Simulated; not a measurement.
# Cl6Br2, PBEsol: a self-consistent calculation at fixed positions

Program: an electronic-structure code (development build), plane waves with its own PAW datasets. The cell is a known structure type with other elements put in, then strained and with its atoms displaced. It was generated, and needn't be a real material.

## Input

Lengths are in Å, energies in eV and positions fractional. Keys for the starting density, mixing and convergence are left out.

```yaml
crystal:
  lattice:
    - [3.479784, 6.029987, -0.021468]
    - [3.466434, -6.022251, 0.102766]
    - [2.246001, 0.065137, -6.095221]
  atoms:
    - { symbol: Cl, position: [0.209361, 0.217158, 0.748679] }
    - { symbol: Cl, position: [0.790825, 0.788534, 0.253024] }
    - { symbol: Br, position: [0.172718, 0.835599, 0.997262] }
    - { symbol: Br, position: [0.840923, 0.175486, 0.994739] }
    - { symbol: Cl, position: [0.408658, 0.053031, 0.244069] }
    - { symbol: Cl, position: [0.953362, 0.582796, 0.767172] }
    - { symbol: Cl, position: [0.59694, 0.956945, 0.762265] }
    - { symbol: Cl, position: [0.05423, 0.40883, 0.232697] }
kpoints:
  mp_grid: { grid: [3, 3, 3], shift: [0.0, 0.5, 0.0] }
magnetization:
  spin_polarized: false
scf:
  occupations: { method: fermi_dirac }
  lower_state_search: "off"
hamiltonian:
  pseudopotentials: { kind: paw }
  xc: pbesol
basis:
  ecutwfc: 420
```

## Result

- Free energy: -11834.3298 eV per cell, -1479.2912 eV per atom (its zero depends on the PAW datasets)
- Energy extrapolated to zero smearing: -11834.1677 eV per cell
- Valence electrons: 56
- k-points at the start of the run: 14
- Spin: not polarised

Electrons near each atom are the smooth valence density's integral over a sphere (radii in Å: Cl 1.28, Br 1.40). The spheres may overlap, only waves up to 11 Å⁻¹ are summed, and the values aren't ionic charges.

| Atom | Electrons |
|---|---|
| Cl 1 | 6.00 |
| Cl 2 | 5.99 |
| Br 3 | 5.72 |
| Br 4 | 5.74 |
| Cl 5 | 5.99 |
| Cl 6 | 6.01 |
| Cl 7 | 6.00 |
| Cl 8 | 6.00 |

Long-wave Fourier components of the smooth valence density, as its integral over the cell times exp(-iG·r), in electrons:

| h k l | d, Å | Re | Im |
|---|---|---|---|
| 0 0 1 | 6.120 | 12.6 | 0.22 |
| 1 -1 0 | 6.025 | -8.56 | 0.51 |
| 0 1 0 | 5.764 | 8.74 | -0.81 |
| 1 0 0 | 5.740 | 9.53 | -0.34 |
| 1 0 1 | 5.014 | 6.43 | 0.13 |
| 0 1 1 | 4.960 | 5.95 | -0.32 |
| 1 -1 1 | 4.338 | -6.17 | -0.39 |
| 1 -1 -1 | 4.250 | -4.86 | 0.76 |
| 0 1 -1 | 3.702 | 1.55 | -0.01 |
| 1 0 -1 | 3.668 | 3.07 | -0.39 |
| 1 -2 0 | 3.431 | -6.64 | -0.35 |
| 2 -1 0 | 3.416 | -6.53 | 0.59 |
| 1 1 1 | 3.398 | 4.78 | -0.23 |
| 1 1 0 | 3.273 | -15.4 | -0.01 |

This state isn't known to be the ground state.
